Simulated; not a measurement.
# As4H12, r2SCAN: a self-consistent calculation at fixed positions

Program: an electronic-structure code (development build), plane waves with its own PAW datasets. The cell is disordered. It was generated, and needn't be a real material.

## Input

Lengths are in Å, energies in eV and positions fractional. Keys for the starting density, mixing and convergence are left out.

```yaml
crystal:
  lattice:
    - [6.451535, 0.12601, -1.125143]
    - [0.059961, 6.784526, -0.401811]
    - [-1.25026, -0.038603, 6.309965]
  atoms:
    - { symbol: As, position: [0.449671, 0.576667, 0.919558] }
    - { symbol: As, position: [0.35059, 0.872681, 0.456929] }
    - { symbol: As, position: [0.762541, 0.121873, 0.920838] }
    - { symbol: As, position: [0.667259, 0.425886, 0.473909] }
    - { symbol: H, position: [0.043209, 0.296615, 0.398861] }
    - { symbol: H, position: [0.792882, 0.72087, 0.81612] }
    - { symbol: H, position: [0.108215, 0.325251, 0.875306] }
    - { symbol: H, position: [0.213694, 0.477192, 0.297515] }
    - { symbol: H, position: [0.411964, 0.979909, 0.009897] }
    - { symbol: H, position: [0.919866, 0.984575, 0.335151] }
    - { symbol: H, position: [0.758629, 0.809528, 0.436053] }
    - { symbol: H, position: [0.061776, 0.603493, 0.521432] }
    - { symbol: H, position: [0.19474, 0.195195, 0.19736] }
    - { symbol: H, position: [0.095605, 0.670683, 0.064646] }
    - { symbol: H, position: [0.998029, 0.106876, 0.636123] }
    - { symbol: H, position: [0.348652, 0.265679, 0.60145] }
kpoints:
  mp_grid: { grid: [3, 3, 3], shift: [0.5, 0.0, 0.0] }
magnetization:
  spin_polarized: false
scf:
  occupations: { method: fermi_dirac }
  lower_state_search: "off"
hamiltonian:
  pseudopotentials: { kind: paw }
  xc: r2scan
basis:
  ecutwfc: 500
```

## Result

- Free energy: -19619.3644 eV per cell, -1226.2103 eV per atom (its zero depends on the PAW datasets)
- Energy extrapolated to zero smearing: -19619.2451 eV per cell
- Valence electrons: 72
- k-points at the start of the run: 14
- Spin: not polarised

Electrons near each atom are the smooth valence density's integral over a sphere (radii in Å: As 1.40, H 0.66). The spheres may overlap, only waves up to 11 Å⁻¹ are summed, and the values aren't ionic charges.

| Atom | Electrons |
|---|---|
| As 1 | 13.31 |
| As 2 | 13.29 |
| As 3 | 13.31 |
| As 4 | 13.31 |
| H 5 | 0.41 |
| H 6 | 0.42 |
| H 7 | 0.42 |
| H 8 | 0.40 |
| H 9 | 0.44 |
| H 10 | 0.43 |
| H 11 | 0.41 |
| H 12 | 0.41 |
| H 13 | 0.42 |
| H 14 | 0.42 |
| H 15 | 0.41 |
| H 16 | 0.43 |

Long-wave Fourier components of the smooth valence density, as its integral over the cell times exp(-iG·r), in electrons:

| h k l | d, Å | Re | Im |
|---|---|---|---|
| 0 1 0 | 6.781 | -4.72 | -0.26 |
| 1 0 0 | 6.110 | -21.7 | 7.60 |
| 0 0 1 | 5.992 | -3.91 | 6.09 |
| 1 0 -1 | 5.341 | 8.50 | 8.86 |
| 0 1 -1 | 4.620 | -1.59 | -3.11 |
| 1 1 0 | 4.575 | 29.4 | -11.5 |
| 1 -1 0 | 4.505 | -8.40 | 5.99 |
| 0 1 1 | 4.371 | 3.75 | -6.36 |
| 1 1 -1 | 4.331 | 12.3 | 14.5 |
| 1 -1 -1 | 4.073 | 18.9 | 23.3 |
| 1 0 1 | 3.671 | -3.28 | 2.44 |
| 0 2 0 | 3.391 | 11.2 | -0.69 |
| 1 -1 1 | 3.262 | -0.35 | 27.3 |
| 2 0 -1 | 3.231 | 9.41 | 4.26 |

This state isn't known to be the ground state.
